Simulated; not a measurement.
# Ni3Zn, PBE: a self-consistent calculation at fixed positions

Program: an electronic-structure code (development build), plane waves with its own PAW datasets. The cell is a known structure type with other elements put in, at an estimated volume. It was generated, and needn't be a real material.

## Input

Lengths are in Å, energies in eV and positions fractional. Keys for the starting density, mixing and convergence are left out.

```yaml
crystal:
  lattice:
    - [3.658238, 0.0, 0.0]
    - [0.0, 3.658238, 0.0]
    - [0.0, 0.0, 3.658238]
  atoms:
    - { symbol: Ni, position: [0.0, 0.5, 0.5], spin: 1.21, spin_axis: [-0.10551, -0.51665, 0.84967] }
    - { symbol: Ni, position: [0.5, 0.0, 0.5], spin: 1.21, spin_axis: [0.42125, -0.88605, -0.19355] }
    - { symbol: Ni, position: [0.5, 0.5, 0.0], spin: 1.21, spin_axis: [0.86201, 0.20114, 0.46528] }
    - { symbol: Zn, position: [0.0, 0.0, 0.0] }
kpoints:
  mp_grid: { grid: [5, 5, 5], shift: [0.5, 0.5, 0.5] }
magnetization:
  noncollinear: true
  spin_orbit: false
scf:
  occupations: { method: gaussian, width: 0.2659 }
hamiltonian:
  pseudopotentials: { kind: paw }
  xc: pbe
basis:
  ecutwfc: 420
```

## Result

The moments were held by a constraint that the input above leaves out: spin_locking {"lock_directions": true}.

- Free energy: -20838.6015 eV per cell, -5209.6504 eV per atom (its zero depends on the PAW datasets)
- Energy extrapolated to zero smearing: -20838.4834 eV per cell
- Valence electrons: 66
- k-points at the start of the run: 27
- Spin: spinor wavefunctions, with every site's spin moment under 0.01 μB

Electrons near each atom are the smooth valence density's integral over a sphere (radii in Å: Ni 1.38, Zn 1.40). The spheres may overlap, only waves up to 11 Å⁻¹ are summed, and the values aren't ionic charges.

| Atom | Electrons |
|---|---|
| Ni 1 | 17.71 |
| Ni 2 | 17.71 |
| Ni 3 | 17.71 |
| Zn 4 | 11.62 |

Long-wave Fourier components of the smooth valence density, as its integral over the cell times exp(-iG·r), in electrons:

| h k l | d, Å | Re | Im |
|---|---|---|---|
| 0 0 1 | 3.658 | -5.49 | 0.00 |
| 0 1 0 | 3.658 | -5.49 | 0.00 |
| 1 0 0 | 3.658 | -5.49 | 0.00 |
| 0 1 1 | 2.587 | -4.84 | 0.00 |
| 0 1 -1 | 2.587 | -4.84 | 0.00 |
| 1 0 1 | 2.587 | -4.84 | 0.00 |
| 1 0 -1 | 2.587 | -4.84 | 0.00 |
| 1 1 0 | 2.587 | -4.84 | 0.00 |
| 1 -1 0 | 2.587 | -4.84 | 0.00 |
| 1 1 1 | 2.112 | 39.4 | 0.00 |
| 1 1 -1 | 2.112 | 39.4 | 0.00 |
| 1 -1 1 | 2.112 | 39.4 | 0.00 |
| 1 -1 -1 | 2.112 | 39.4 | 0.00 |
| 0 0 2 | 1.829 | 34.9 | 0.00 |
